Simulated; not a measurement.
# Pd2Pb4, PBE0: a self-consistent calculation at fixed positions

Program: an electronic-structure code (development build), plane waves with its own PAW datasets. The cell is a known structure type with other elements put in, at an estimated volume. It was generated, and needn't be a real material.

## Input

Lengths are in Å, energies in eV and positions fractional. Keys for the starting density, mixing and convergence are left out.

```yaml
crystal:
  lattice:
    - [0.0, 5.82383812, 0.0]
    - [7.18239109, -2.91191906, 0.0]
    - [3.10983751, 0.0, -6.63878502]
  atoms:
    - { symbol: Pd, position: [0.818, 0.636, 0.631], spin: 1.0 }
    - { symbol: Pd, position: [0.182, 0.364, 0.369], spin: 1.0 }
    - { symbol: Pb, position: [0.145, 0.29, 0.895] }
    - { symbol: Pb, position: [0.855, 0.71, 0.105] }
    - { symbol: Pb, position: [0.524, 0.048, 0.743] }
    - { symbol: Pb, position: [0.476, 0.952, 0.257] }
kpoints:
  mp_grid: { grid: [2, 2, 2], shift: [0, 0, 0] }
magnetization:
  spin_polarized: true
scf:
  occupations: { method: methfessel_paxton, width: 0.2728 }
hamiltonian:
  pseudopotentials: { kind: paw }
  xc: pbe0
basis:
  ecutwfc: 420
```

## Result

The hybrid ran on the mesh above. Its free energy and density were then corrected to a 4×3×3 mesh, by adding the change that a PBE run showed between the two meshes.

- Free energy: -61571.4130 eV per cell, -10261.9022 eV per atom (its zero depends on the PAW datasets)
- Valence electrons: 92
- k-points at the start of the run: 6
- Spin: collinear, with every site's spin moment under 0.01 μB

Electrons near each atom are the smooth valence density's integral over a sphere (radii in Å: Pd 1.40, Pb 1.40). The spheres may overlap, only waves up to 11 Å⁻¹ are summed, and the values aren't ionic charges.

| Atom | Electrons |
|---|---|
| Pd 1 | 16.94 |
| Pd 2 | 16.94 |
| Pb 3 | 11.77 |
| Pb 4 | 11.77 |
| Pb 5 | 11.78 |
| Pb 6 | 11.78 |

Long-wave Fourier components of the smooth valence density, as the integral over the cell of the density times exp(-iG·r), in electrons:

| h k l | d, Å | Re | Im |
|---|---|---|---|
| 0 0 1 | 6.639 | -4.47 | 0.00 |
| 0 1 0 | 6.504 | -4.68 | 0.00 |
| 0 1 1 | 6.122 | 11.9 | 0.00 |
| 1 0 0 | 5.315 | 4.68 | 0.00 |
| 1 -1 0 | 5.315 | 4.68 | 0.00 |
| 1 0 1 | 4.552 | -10.6 | 0.00 |
| 1 -1 -1 | 4.552 | -10.6 | 0.00 |
| 0 1 -1 | 3.893 | 6.76 | 0.00 |
| 1 0 -1 | 3.837 | 14.1 | 0.00 |
| 1 -1 1 | 3.837 | 14.2 | 0.00 |
| 0 1 2 | 3.649 | 19.7 | 0.00 |
| 1 1 1 | 3.630 | 7.55 | 0.00 |
| 1 -2 -1 | 3.630 | 7.55 | 0.00 |
| 0 2 1 | 3.582 | 13.8 | 0.00 |

This state isn't known to be the ground state.
